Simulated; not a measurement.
# S8Lu4Ti2, a composed functional: a self-consistent calculation at fixed positions

Program: an electronic-structure code (development build), plane waves with its own PAW datasets. The cell is a known structure type with other elements put in, at an estimated volume. It was generated, and needn't be a real material.

## Input

Lengths are in Å, energies in eV and positions fractional. Keys for the starting density, mixing and convergence are left out.

```yaml
crystal:
  lattice:
    - [0.0, 5.37889, 5.37889]
    - [5.37889, 0.0, 5.37889]
    - [5.37889, 5.37889, 0.0]
  atoms:
    - { symbol: S, position: [0.378, 0.378, 0.378] }
    - { symbol: S, position: [0.384, 0.872, 0.872] }
    - { symbol: S, position: [0.378, 0.378, 0.866] }
    - { symbol: S, position: [0.872, 0.384, 0.872] }
    - { symbol: S, position: [0.866, 0.378, 0.378] }
    - { symbol: S, position: [0.872, 0.872, 0.872] }
    - { symbol: S, position: [0.378, 0.866, 0.378] }
    - { symbol: S, position: [0.872, 0.872, 0.384] }
    - { symbol: Lu, position: [0.625, 0.625, 0.625] }
    - { symbol: Lu, position: [0.125, 0.625, 0.625] }
    - { symbol: Lu, position: [0.625, 0.625, 0.125] }
    - { symbol: Lu, position: [0.625, 0.125, 0.625] }
    - { symbol: Ti, position: [0.0, 0.0, 0.0] }
    - { symbol: Ti, position: [0.25, 0.25, 0.25] }
kpoints:
  mp_grid: { grid: [3, 3, 3], shift: [0.0, 0.0, 0.0] }
magnetization:
  spin_polarized: false
scf:
  occupations: { method: fermi_dirac }
  lower_state_search: "off"
hamiltonian:
  pseudopotentials: { kind: paw }
  xc: { exchange: r2scan, correlation: pbesol }
basis:
  ecutwfc: 500
```

## Result

- Free energy: -71334.0525 eV per cell, -5095.2895 eV per atom (its zero depends on the PAW datasets)
- Energy extrapolated to zero smearing: -71333.8147 eV per cell
- Valence electrons: 172
- k-points at the start of the run: 4
- Spin: not polarised

Electrons near each atom are the smooth valence density's integral over a sphere (radii in Å: S 1.32, Lu 1.40, Ti 1.40). The spheres may overlap, only waves up to 11 Å⁻¹ are summed, and the values aren't ionic charges.

| Atom | Electrons |
|---|---|
| S 1 | 5.57 |
| S 2 | 5.57 |
| S 3 | 5.57 |
| S 4 | 5.57 |
| S 5 | 5.57 |
| S 6 | 5.57 |
| S 7 | 5.57 |
| S 8 | 5.57 |
| Lu 9 | 22.91 |
| Lu 10 | 22.91 |
| Lu 11 | 22.91 |
| Lu 12 | 22.91 |
| Ti 13 | 10.89 |
| Ti 14 | 10.89 |

Long-wave Fourier components of the smooth valence density, as its integral over the cell times exp(-iG·r), in electrons:

| h k l | d, Å | Re | Im |
|---|---|---|---|
| 0 0 1 | 6.211 | -22.1 | 22.1 |
| 0 1 0 | 6.211 | -22.1 | 22.1 |
| 1 0 0 | 6.211 | -22.1 | 22.1 |
| 1 1 1 | 6.211 | -22.1 | -22.1 |
| 0 1 -1 | 3.803 | 16.9 | 0.00 |
| 1 0 -1 | 3.803 | 16.9 | 0.00 |
| 1 1 2 | 3.803 | 16.9 | 0.00 |
| 1 2 1 | 3.803 | 16.9 | 0.00 |
| 1 -1 0 | 3.803 | 16.9 | 0.00 |
| 2 1 1 | 3.803 | 16.9 | 0.00 |
| 0 1 2 | 3.244 | 32.9 | 32.9 |
| 0 2 1 | 3.244 | 32.9 | 32.9 |
| 1 0 2 | 3.244 | 32.9 | 32.9 |
| 1 1 -1 | 3.244 | 32.9 | -32.9 |

This state isn't known to be the ground state.
